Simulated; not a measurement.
# PtV2, r2SCAN: a self-consistent calculation at fixed positions

Program: an electronic-structure code (development build), plane waves with its own PAW datasets. The cell is a known structure type with other elements put in, then strained and with its atoms displaced. It was generated, and needn't be a real material.

## Input

Lengths are in Å, energies in eV and positions fractional. Keys for the starting density, mixing and convergence are left out.

```yaml
crystal:
  lattice:
    - [-0.016279, 2.929817, 2.946235]
    - [2.977468, -0.03994, 2.969896]
    - [2.947455, 2.923466, -0.009927]
  atoms:
    - { symbol: Pt, position: [0.987471, 0.056165, 0.040919] }
    - { symbol: V, position: [0.339003, 0.141203, 0.300946] }
    - { symbol: V, position: [0.722013, 0.737529, 0.824249] }
kpoints:
  mp_grid: { grid: [5, 5, 5], shift: [0.0, 0.0, 0.5] }
magnetization:
  spin_polarized: false
scf:
  occupations: { method: fermi_dirac }
  lower_state_search: "off"
hamiltonian:
  pseudopotentials: { kind: paw }
  xc: r2scan
basis:
  ecutwfc: 500
```

## Result

- Free energy: -18369.7517 eV per cell, -6123.2506 eV per atom (its zero depends on the PAW datasets)
- Energy extrapolated to zero smearing: -18369.6800 eV per cell
- Valence electrons: 44
- k-points at the start of the run: 63
- Spin: not polarised

Electrons near each atom are the smooth valence density's integral over a sphere (radii in Å: Pt 1.40, V 1.40). The spheres may overlap, only waves up to 11 Å⁻¹ are summed, and the values aren't ionic charges.

| Atom | Electrons |
|---|---|
| Pt 1 | 17.50 |
| V 2 | 12.48 |
| V 3 | 12.32 |

Long-wave Fourier components of the smooth valence density, as its integral over the cell times exp(-iG·r), in electrons:

| h k l | d, Å | Re | Im |
|---|---|---|---|
| 0 1 0 | 3.454 | 16.5 | -2.23 |
| 1 0 0 | 3.417 | 5.55 | 2.23 |
| 0 0 1 | 3.408 | 12.9 | -3.56 |
| 1 1 1 | 3.392 | 10.2 | -6.09 |
| 0 1 1 | 2.970 | -6.49 | -6.01 |
| 1 1 0 | 2.963 | -5.79 | -6.03 |
| 1 0 1 | 2.946 | -2.54 | 6.78 |
| 1 -1 0 | 2.108 | 14.1 | -2.21 |
| 1 2 1 | 2.102 | 15.6 | -3.25 |
| 0 1 -1 | 2.101 | 15.2 | 7.63 |
| 1 0 -1 | 2.093 | 17.0 | 4.41 |
| 2 1 1 | 2.077 | 16.3 | -7.20 |
| 1 1 2 | 2.076 | 14.5 | -11.4 |
| 0 2 1 | 1.801 | -3.03 | -6.46 |

This state isn't known to be the ground state.
